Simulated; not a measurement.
# Tb2Se4, r2SCAN: a self-consistent calculation at fixed positions

Program: an electronic-structure code (development build), plane waves with its own PAW datasets. The cell is a known structure type with other elements put in, at an estimated volume. It was generated, and needn't be a real material.

## Input

Lengths are in Å, energies in eV and positions fractional. Keys for the starting density, mixing and convergence are left out.

```yaml
crystal:
  lattice:
    - [1.746279, 3.02464, 0.0]
    - [-1.746279, 3.02464, 0.0]
    - [0.0, 0.0, 13.768534]
  atoms:
    - { symbol: Tb, position: [0.33333, 0.33334, 0.25] }
    - { symbol: Tb, position: [0.66666, 0.66667, 0.75] }
    - { symbol: Se, position: [0.33333, 0.33334, 0.621] }
    - { symbol: Se, position: [0.66666, 0.66667, 0.121] }
    - { symbol: Se, position: [0.33333, 0.33334, 0.879] }
    - { symbol: Se, position: [0.66667, 0.66667, 0.379] }
kpoints:
  mp_grid: { grid: [6, 6, 2], shift: [0.0, 0.0, 0.5] }
magnetization:
  spin_polarized: false
scf:
  occupations: { method: gaussian, width: 0.0312 }
  lower_state_search: standard
hamiltonian:
  pseudopotentials: { kind: paw }
  xc: r2scan
basis:
  ecutwfc: 500
```

## Result

- Free energy: -41820.5753 eV per cell, -6970.0959 eV per atom (its zero depends on the PAW datasets)
- Energy extrapolated to zero smearing: -41820.5739 eV per cell
- Valence electrons: 102
- k-points at the start of the run: 36 (the crystal's symmetry wasn't imposed)
- Spin: not polarised

Electrons near each atom are the smooth valence density's integral over a sphere (radii in Å: Tb 1.40, Se 1.40). The spheres may overlap, only waves up to 11 Å⁻¹ are summed, and the values aren't ionic charges.

| Atom | Electrons |
|---|---|
| Tb 1 | 17.11 |
| Tb 2 | 17.11 |
| Se 3 | 15.09 |
| Se 4 | 15.09 |
| Se 5 | 15.09 |
| Se 6 | 15.09 |

Long-wave Fourier components of the smooth valence density, as its integral over the cell times exp(-iG·r), in electrons:

| h k l | d, Å | Re | Im |
|---|---|---|---|
| 0 0 2 | 6.884 | -30.7 | 0.00 |
| 0 0 4 | 3.442 | -21.6 | 0.00 |
| 0 1 0 | 3.025 | -33.7 | 0.00 |
| 1 0 0 | 3.025 | -33.7 | 0.00 |
| 1 1 0 | 3.025 | -33.7 | 0.00 |
| 0 1 1 | 2.954 | 6.07 | 0.00 |
| 0 1 -1 | 2.954 | -6.05 | 0.00 |
| 1 0 1 | 2.954 | 6.07 | 0.00 |
| 1 0 -1 | 2.954 | -6.08 | 0.00 |
| 1 1 1 | 2.954 | -6.08 | 0.00 |
| 1 1 -1 | 2.954 | 6.07 | 0.00 |
| 0 1 2 | 2.769 | 10.0 | 0.00 |
| 0 1 -2 | 2.769 | 10.0 | 0.00 |
| 1 0 2 | 2.769 | 10.1 | 0.00 |

This state isn't known to be the ground state.
